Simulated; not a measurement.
# Sm2S2, r2SCAN +U: a self-consistent calculation at fixed positions

Program: an electronic-structure code (development build), plane waves with its own PAW datasets. The cell is strained, with displaced atoms. It was generated, and needn't be a real material.

## Input

Lengths are in Å, energies in eV and positions fractional. Keys for the starting density, mixing and convergence are left out.

```yaml
crystal:
  lattice:
    - [-2.980594, 0.00881, 2.98183]
    - [2.998842, 0.002378, 3.000078]
    - [-0.006432, 5.956909, 0.011188]
  atoms:
    - { symbol: Sm, position: [0.989072, 0.990292, 0.526713] }
    - { symbol: Sm, position: [0.549437, 0.511095, 0.991631] }
    - { symbol: S, position: [0.945343, 0.025442, 0.025758] }
    - { symbol: S, position: [0.531683, 0.475759, 0.571902] }
kpoints:
  mp_grid: { grid: [4, 4, 3], shift: [0.5, 0.5, 0.0] }
magnetization:
  spin_polarized: false
scf:
  occupations: { method: gaussian, width: 0.041 }
hamiltonian:
  pseudopotentials: { kind: paw }
  xc: r2scan
  hubbard:
    projectors: all-electron-ortho-atomic
    sites: [{ species: Sm, l: f, u_eff: 2.69 }]
basis:
  ecutwfc: 500
```

## Result

- Free energy: -18325.7729 eV per cell, -4581.4432 eV per atom (its zero depends on the PAW datasets)
- Energy extrapolated to zero smearing: -18325.7729 eV per cell
- Valence electrons: 44
- k-points at the start of the run: 24
- Spin: not polarised

Electrons near each atom are the smooth valence density's integral over a sphere (radii in Å: Sm 1.40, S 1.32). The spheres may overlap, only waves up to 11 Å⁻¹ are summed, and the values aren't ionic charges.

| Atom | Electrons |
|---|---|
| Sm 1 | 13.75 |
| Sm 2 | 13.87 |
| S 3 | 5.43 |
| S 4 | 5.47 |

Eigenvalues of the Hubbard occupation matrices (for one spin):

- Sm 1 4f: 0.00 0.00 0.00 0.00 0.96 0.96 0.98
- Sm 2 4f: 0.00 0.00 0.01 0.01 0.93 0.97 0.97

Long-wave Fourier components of the smooth valence density, as its integral over the cell times exp(-iG·r), in electrons:

| h k l | d, Å | Re | Im |
|---|---|---|---|
| 0 0 1 | 5.957 | 0.65 | 4.34 |
| 0 1 0 | 4.242 | 0.01 | 0.18 |
| 1 0 0 | 4.216 | 0.33 | 6.51 |
| 0 1 1 | 3.457 | -13.4 | -0.83 |
| 0 1 -1 | 3.454 | -13.4 | 0.88 |
| 1 0 1 | 3.448 | -13.5 | 2.08 |
| 1 0 -1 | 3.435 | -12.7 | 3.67 |
| 1 1 0 | 2.991 | 22.2 | -1.76 |
| 1 -1 0 | 2.990 | 22.2 | -1.66 |
| 0 0 2 | 2.978 | 21.1 | -4.94 |
| 1 1 1 | 2.677 | -0.16 | -1.12 |
| 1 -1 1 | 2.674 | 0.47 | 2.07 |
| 1 -1 -1 | 2.670 | -0.69 | -2.50 |
| 1 1 -1 | 2.669 | -0.36 | -5.66 |

This state isn't known to be the ground state.
